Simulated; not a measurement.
# NSOH, a composed functional: a self-consistent calculation at fixed positions

Program: an electronic-structure code (development build), plane waves with its own PAW datasets. The system is an isolated atom, molecule or cluster in a periodic box.

## Input

Lengths are in Å, energies in eV and positions fractional. Keys for the starting density, mixing and convergence are left out.

```yaml
crystal:
  lattice:
    - [10.057423, 0.0, 0.0]
    - [0.0, 8.496827, 0.0]
    - [0.0, 0.0, 7.836302]
  atoms:
    - { symbol: "N", position: [0.498823437, 0.441420802, 0.544499939] }
    - { symbol: S, position: [0.645094377, 0.420090468, 0.495343261] }
    - { symbol: O, position: [0.417325491, 0.543026852, 0.455500061] }
    - { symbol: H, position: [0.354905623, 0.579909532, 0.528511096] }
kpoints:
  mp_grid: { grid: [1, 1, 1], shift: [0, 0, 0] }
magnetization:
  spin_polarized: false
scf:
  occupations: { method: fermi_dirac }
hamiltonian:
  pseudopotentials: { kind: paw }
  xc: { preset: r2scan0, exx: 0.195 }
basis:
  ecutwfc: 500
```

## Result

- Free energy: -1870.1811 eV per cell, -467.5453 eV per atom (its zero depends on the PAW datasets)
- Valence electrons: 18
- k-points at the start of the run: 1
- Spin: not polarised

Electrons near each atom are the smooth valence density's integral over a sphere (radii in Å: N 1.02, S 1.32, O 0.95, H 0.66). The spheres may overlap, only waves up to 11 Å⁻¹ are summed, and the values aren't ionic charges.

| Atom | Electrons |
|---|---|
| N 1 | 5.30 |
| S 2 | 5.86 |
| O 3 | 6.04 |
| H 4 | 1.22 |

Long-wave Fourier components of the smooth valence density, as its integral over the cell times exp(-iG·r), in electrons:

| h k l | d, Å | Re | Im |
|---|---|---|---|
| 1 0 0 | 10.057 | -13.9 | 0.81 |
| 0 1 0 | 8.497 | -15.4 | -2.40 |
| 0 0 1 | 7.836 | -16.0 | -0.35 |
| 1 1 0 | 6.491 | 14.9 | 1.41 |
| 1 -1 0 | 6.491 | 9.26 | -1.77 |
| 1 0 1 | 6.181 | 11.9 | -0.47 |
| 1 0 -1 | 6.181 | 13.0 | -0.67 |
| 0 1 1 | 5.761 | 14.7 | 2.47 |
| 0 1 -1 | 5.761 | 12.9 | 1.64 |
| 2 0 0 | 5.029 | 5.81 | 1.13 |
| 1 1 1 | 4.999 | -13.7 | -1.66 |
| 1 1 -1 | 4.999 | -13.1 | -1.00 |
| 1 -1 1 | 4.999 | -6.95 | 1.41 |
| 1 -1 -1 | 4.999 | -9.66 | 1.39 |

This state isn't known to be the ground state.
